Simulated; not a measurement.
# CH4, a composed functional: a self-consistent calculation at fixed positions

Program: an electronic-structure code (development build), plane waves with its own PAW datasets. The system is an isolated atom, molecule or cluster in a periodic box.

## Input

Lengths are in Å, energies in eV and positions fractional. Keys for the starting density, mixing and convergence are left out.

```yaml
crystal:
  lattice:
    - [11.41085, 0.0, 0.0]
    - [0.0, 11.342573, 0.0]
    - [0.0, 0.0, 11.245707]
  atoms:
    - { symbol: C, position: [0.491793242, 0.476774069, 0.487738525] }
    - { symbol: H, position: [0.49610629, 0.453380501, 0.567214641] }
    - { symbol: H, position: [0.46139328, 0.570910624, 0.481959793] }
    - { symbol: H, position: [0.426521909, 0.429089376, 0.432785359] }
    - { symbol: H, position: [0.573478091, 0.463413419, 0.441025858] }
kpoints:
  mp_grid: { grid: [1, 1, 1], shift: [0.0, 0.0, 0.0] }
magnetization:
  spin_polarized: false
scf:
  occupations: { method: gaussian, width: 0.0453 }
  lower_state_search: "off"
hamiltonian:
  pseudopotentials: { kind: paw }
  xc: { exchange: pbe, correlation: pbe }
basis:
  ecutwfc: 420
```

## Result

- Free energy: -315.0667 eV per cell, -63.0133 eV per atom (its zero depends on the PAW datasets)
- Energy extrapolated to zero smearing: -315.0667 eV per cell
- Valence electrons: 8
- k-points at the start of the run: 1
- Spin: not polarised

Electrons near each atom are the smooth valence density's integral over a sphere (radii in Å: C 1.06, H 0.66). The spheres may overlap, only waves up to 11 Å⁻¹ are summed, and the values aren't ionic charges.

| Atom | Electrons |
|---|---|
| C 1 | 4.74 |
| H 2 | 1.10 |
| H 3 | 0.83 |
| H 4 | 0.85 |
| H 5 | 0.88 |

Long-wave Fourier components of the smooth valence density, as its integral over the cell times exp(-iG·r), in electrons:

| h k l | d, Å | Re | Im |
|---|---|---|---|
| 1 0 0 | 11.411 | -7.50 | -0.45 |
| 0 1 0 | 11.343 | -7.44 | -1.06 |
| 0 0 1 | 11.246 | -7.49 | -0.76 |
| 1 1 0 | 8.044 | 6.95 | 1.36 |
| 1 -1 0 | 8.044 | 7.02 | -0.58 |
| 1 0 1 | 8.010 | 6.98 | 1.08 |
| 1 0 -1 | 8.010 | 7.08 | -0.23 |
| 0 1 1 | 7.986 | 6.84 | 1.64 |
| 0 1 -1 | 7.986 | 7.09 | 0.27 |
| 1 1 1 | 6.543 | -6.39 | -1.82 |
| 1 1 -1 | 6.543 | -6.66 | -0.67 |
| 1 -1 1 | 6.543 | -6.64 | -0.11 |
| 1 -1 -1 | 6.543 | -6.51 | 1.14 |
| 2 0 0 | 5.705 | 6.21 | 0.80 |

This state isn't known to be the ground state.
